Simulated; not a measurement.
# PuB2, a composed functional: a self-consistent calculation at fixed positions

Program: an electronic-structure code (development build), plane waves with its own PAW datasets. The cell matches entry 1510812 of the Crystallography Open Database, at 1.027 times its volume per atom.

## Input

Lengths are in Å, energies in eV and positions fractional. Keys for the starting density, mixing and convergence are left out.

```yaml
crystal:
  lattice:
    - [1.607268, 2.78387, 0.0]
    - [-1.607268, 2.78387, 0.0]
    - [0.0, 0.0, 3.984222]
  atoms:
    - { symbol: Pu, position: [0.0, 0.0, 0.0] }
    - { symbol: B, position: [0.3333, 0.3334, 0.5] }
    - { symbol: B, position: [0.6666, 0.6667, 0.5] }
kpoints:
  mp_grid: { grid: [6, 6, 5], shift: [0.0, 0.0, 0.5] }
magnetization:
  spin_polarized: false
scf:
  occupations: { method: fermi_dirac }
  lower_state_search: "off"
hamiltonian:
  pseudopotentials: { kind: paw }
  xc:
    exchange: { pbe: { weight: 1.0, kappa: 0.569, mu: 0.2512 } }
    correlation: pbe
basis:
  ecutwfc: 420
```

## Result

- Free energy: -15431.3894 eV per cell, -5143.7965 eV per atom (its zero depends on the PAW datasets)
- Energy extrapolated to zero smearing: -15431.2596 eV per cell
- Valence electrons: 22
- k-points at the start of the run: 39
- Spin: not polarised

Electrons near each atom are the smooth valence density's integral over a sphere (radii in Å: Pu 1.40, B 1.15). The spheres may overlap, only waves up to 11 Å⁻¹ are summed, and the values aren't ionic charges.

| Atom | Electrons |
|---|---|
| Pu 1 | 13.46 |
| B 2 | 3.06 |
| B 3 | 3.06 |

Long-wave Fourier components of the smooth valence density, as the integral over the cell of the density times exp(-iG·r), in electrons:

| h k l | d, Å | Re | Im |
|---|---|---|---|
| 0 0 1 | 3.984 | 6.16 | 0.00 |
| 1 1 0 | 2.784 | 5.30 | 0.00 |
| 0 1 0 | 2.784 | 5.30 | 0.00 |
| 1 0 0 | 2.784 | 5.30 | 0.00 |
| 1 1 1 | 2.282 | 5.36 | 0.00 |
| 1 1 -1 | 2.282 | 5.36 | 0.00 |
| 0 1 1 | 2.282 | 5.36 | 0.00 |
| 0 1 -1 | 2.282 | 5.36 | 0.00 |
| 1 0 1 | 2.282 | 5.36 | 0.00 |
| 1 0 -1 | 2.282 | 5.36 | 0.00 |
| 0 0 2 | 1.992 | 4.31 | 0.00 |
| 1 1 2 | 1.620 | 1.48 | 0.00 |
| 1 1 -2 | 1.620 | 1.48 | 0.00 |
| 0 1 2 | 1.620 | 1.48 | 0.00 |

This state isn't known to be the ground state.
